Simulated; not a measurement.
# Co2Cr2F8, r2SCAN: a self-consistent calculation at fixed positions

Program: an electronic-structure code (development build), plane waves with its own PAW datasets. The cell is a known structure type with other elements put in, at an estimated volume. It was generated, and needn't be a real material.

## Input

Lengths are in Å, energies in eV and positions fractional. Keys for the starting density, mixing and convergence are left out.

```yaml
crystal:
  lattice:
    - [2.961018, 4.45332, 0.0]
    - [2.961018, -4.45332, 0.0]
    - [0.0, 0.0, -6.683196]
  atoms:
    - { symbol: Co, position: [0.0, 0.0, 0.0] }
    - { symbol: Co, position: [0.0, 0.0, 0.5] }
    - { symbol: Cr, position: [0.357, 0.643, 0.75] }
    - { symbol: Cr, position: [0.643, 0.357, 0.25] }
    - { symbol: F, position: [0.24, 0.76, 0.967] }
    - { symbol: F, position: [0.76, 0.24, 0.467] }
    - { symbol: F, position: [0.76, 0.24, 0.033] }
    - { symbol: F, position: [0.24, 0.76, 0.533] }
    - { symbol: F, position: [0.722, 0.778, 0.75] }
    - { symbol: F, position: [0.278, 0.222, 0.25] }
    - { symbol: F, position: [0.778, 0.722, 0.25] }
    - { symbol: F, position: [0.222, 0.278, 0.75] }
kpoints:
  mp_grid: { grid: [4, 4, 3], shift: [0.0, 0.0, 0.0] }
magnetization:
  spin_polarized: false
scf:
  occupations: { method: gaussian, width: 0.0153 }
  lower_state_search: "off"
hamiltonian:
  pseudopotentials: { kind: paw }
  xc: r2scan
basis:
  ecutwfc: 500
```

## Result

- Free energy: -23500.4503 eV per cell, -1958.3709 eV per atom (its zero depends on the PAW datasets)
- Energy extrapolated to zero smearing: -23500.4489 eV per cell
- Valence electrons: 118
- k-points at the start of the run: 14
- Spin: not polarised

Electrons near each atom are the smooth valence density's integral over a sphere (radii in Å: Co 1.39, Cr 1.40, F 0.96). The spheres may overlap, only waves up to 11 Å⁻¹ are summed, and the values aren't ionic charges.

| Atom | Electrons |
|---|---|
| Co 1 | 16.03 |
| Co 2 | 16.03 |
| Cr 3 | 14.80 |
| Cr 4 | 14.80 |
| F 5 | 6.76 |
| F 6 | 6.76 |
| F 7 | 6.76 |
| F 8 | 6.76 |
| F 9 | 6.76 |
| F 10 | 6.76 |
| F 11 | 6.76 |
| F 12 | 6.76 |

Long-wave Fourier components of the smooth valence density, as its integral over the cell times exp(-iG·r), in electrons:

| h k l | d, Å | Re | Im |
|---|---|---|---|
| 0 1 0 | 4.931 | 17.0 | 0.00 |
| 1 0 0 | 4.931 | 17.0 | 0.00 |
| 1 -1 0 | 4.453 | 22.4 | 0.00 |
| 0 1 1 | 3.968 | -21.7 | 0.00 |
| 0 1 -1 | 3.968 | 21.7 | 0.00 |
| 1 0 1 | 3.968 | 21.7 | 0.00 |
| 1 0 -1 | 3.968 | -21.7 | 0.00 |
| 1 -1 1 | 3.706 | -27.8 | 0.00 |
| 1 -1 -1 | 3.706 | 27.8 | 0.00 |
| 0 0 2 | 3.342 | 4.73 | 0.00 |
| 1 1 0 | 2.961 | 43.4 | 0.00 |
| 0 1 2 | 2.766 | 36.5 | 0.00 |
| 0 1 -2 | 2.766 | 36.5 | 0.00 |
| 1 0 2 | 2.766 | 36.5 | 0.00 |

This state isn't known to be the ground state.
